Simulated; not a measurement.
# La3, PBEsol: a self-consistent calculation at fixed positions

Program: an electronic-structure code (development build), plane waves with its own PAW datasets. The cell is a known structure type with other elements put in, at an estimated volume. It was generated, and needn't be a real material.

## Input

Lengths are in Å, energies in eV and positions fractional. Keys for the starting density, mixing and convergence are left out.

```yaml
crystal:
  lattice:
    - [0.752616, -3.663196, 0.0]
    - [0.0, 1.90891, -3.215819]
    - [8.538633, 3.663196, 0.0]
  atoms:
    - { symbol: La, position: [0.0, 0.0, 0.0] }
    - { symbol: La, position: [0.22222, 0.77778, 0.66666] }
    - { symbol: La, position: [0.77778, 0.22222, 0.33334] }
kpoints:
  mp_grid: { grid: [6, 6, 2], shift: [0.5, 0.5, 0.5] }
magnetization:
  spin_polarized: false
scf:
  occupations: { method: fermi_dirac }
  lower_state_search: "off"
hamiltonian:
  pseudopotentials: { kind: paw }
  xc: pbesol
basis:
  ecutwfc: 420
```

## Result

- Free energy: -18483.7979 eV per cell, -6161.2660 eV per atom (its zero depends on the PAW datasets)
- Energy extrapolated to zero smearing: -18483.7056 eV per cell
- Valence electrons: 33
- k-points at the start of the run: 21
- Spin: not polarised

Electrons near each atom are the smooth valence density's integral over a sphere (radii in Å: La 1.40). The spheres may overlap, only waves up to 11 Å⁻¹ are summed, and the values aren't ionic charges.

| Atom | Electrons |
|---|---|
| La 1 | 8.27 |
| La 2 | 8.27 |
| La 3 | 8.27 |

Long-wave Fourier components of the smooth valence density, as its integral over the cell times exp(-iG·r), in electrons:

| h k l | d, Å | Re | Im |
|---|---|---|---|
| 1 0 0 | 3.216 | 5.94 | 0.00 |
| 1 -1 -1 | 3.216 | 5.95 | 0.00 |
| 0 1 0 | 3.216 | 5.94 | 0.00 |
| 0 1 1 | 3.150 | -3.74 | 0.00 |
| 1 0 -1 | 3.150 | -3.74 | 0.00 |
| 1 -1 0 | 3.150 | -3.75 | 0.00 |
| 0 0 3 | 3.012 | 11.9 | 0.00 |
| 1 0 1 | 2.922 | 9.52 | 0.00 |
| 0 1 -1 | 2.922 | 9.52 | 0.00 |
| 1 -1 -2 | 2.922 | 9.53 | 0.00 |
| 1 -1 1 | 2.780 | 8.69 | 0.00 |
| 0 1 2 | 2.780 | 8.70 | 0.00 |
| 1 0 -2 | 2.780 | 8.70 | 0.00 |
| 0 1 -2 | 2.485 | -2.41 | 0.00 |

This state isn't known to be the ground state.
